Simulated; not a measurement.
# Ca4Cd2As4, PBE: a self-consistent calculation at fixed positions

Program: an electronic-structure code (development build), plane waves with its own PAW datasets. The cell is strained, with displaced atoms. It was generated, and needn't be a real material.

## Input

Lengths are in Å, energies in eV and positions fractional. Keys for the starting density, mixing and convergence are left out.

```yaml
crystal:
  lattice:
    - [4.242549, -0.014751, 0.06811]
    - [2.14948, -8.301747, 0.110002]
    - [-0.112696, 0.06572, -7.155039]
  atoms:
    - { symbol: Ca, position: [0.314831, 0.4031, 0.424233] }
    - { symbol: Ca, position: [0.694455, 0.602197, 0.912366] }
    - { symbol: Ca, position: [0.491431, 0.060788, 0.767081] }
    - { symbol: Ca, position: [0.544331, 0.930279, 0.283046] }
    - { symbol: Cd, position: [0.082615, 0.822288, 0.61355] }
    - { symbol: Cd, position: [0.917969, 0.190058, 0.101111] }
    - { symbol: As, position: [0.065676, 0.885684, 0.9806] }
    - { symbol: As, position: [0.949648, 0.109364, 0.476012] }
    - { symbol: As, position: [0.298228, 0.346938, 0.996077] }
    - { symbol: As, position: [0.66318, 0.658651, 0.513815] }
kpoints:
  mp_grid: { grid: [5, 2, 3], shift: [0.5, 0.5, 0.5] }
magnetization:
  spin_polarized: false
scf:
  occupations: { method: fermi_dirac }
  lower_state_search: "off"
hamiltonian:
  pseudopotentials: { kind: paw }
  xc: pbe
basis:
  ecutwfc: 420
```

## Result

- Free energy: -43209.6733 eV per cell, -4320.9673 eV per atom (its zero depends on the PAW datasets)
- Energy extrapolated to zero smearing: -43209.6732 eV per cell
- Valence electrons: 140
- k-points at the start of the run: 15
- Spin: not polarised

Electrons near each atom are the smooth valence density's integral over a sphere (radii in Å: Ca 1.40, Cd 1.40, As 1.40). The spheres may overlap, only waves up to 11 Å⁻¹ are summed, and the values aren't ionic charges.

| Atom | Electrons |
|---|---|
| Ca 1 | 8.35 |
| Ca 2 | 8.39 |
| Ca 3 | 8.54 |
| Ca 4 | 8.54 |
| Cd 5 | 18.98 |
| Cd 6 | 18.91 |
| As 7 | 14.18 |
| As 8 | 14.20 |
| As 9 | 14.18 |
| As 10 | 14.21 |

Long-wave Fourier components of the smooth valence density, as its integral over the cell times exp(-iG·r), in electrons:

| h k l | d, Å | Re | Im |
|---|---|---|---|
| 0 1 0 | 8.293 | 23.0 | 0.74 |
| 0 0 1 | 7.151 | -0.15 | 2.99 |
| 0 1 -1 | 5.465 | 19.6 | -22.8 |
| 0 1 1 | 5.368 | -22.7 | -22.7 |
| 0 2 0 | 4.147 | -12.7 | 2.47 |
| 1 1 0 | 4.115 | 18.6 | -1.82 |
| 1 0 0 | 4.102 | 21.4 | -0.61 |
| 1 1 -1 | 3.622 | 6.89 | 2.23 |
| 0 2 -1 | 3.616 | -1.65 | 13.5 |
| 1 0 -1 | 3.599 | -2.13 | -6.53 |
| 0 0 2 | 3.576 | 45.0 | -9.48 |
| 0 2 1 | 3.559 | -3.50 | 14.0 |
| 1 0 1 | 3.519 | 9.56 | -7.37 |
| 1 1 1 | 3.514 | -9.73 | 2.34 |

This state isn't known to be the ground state.
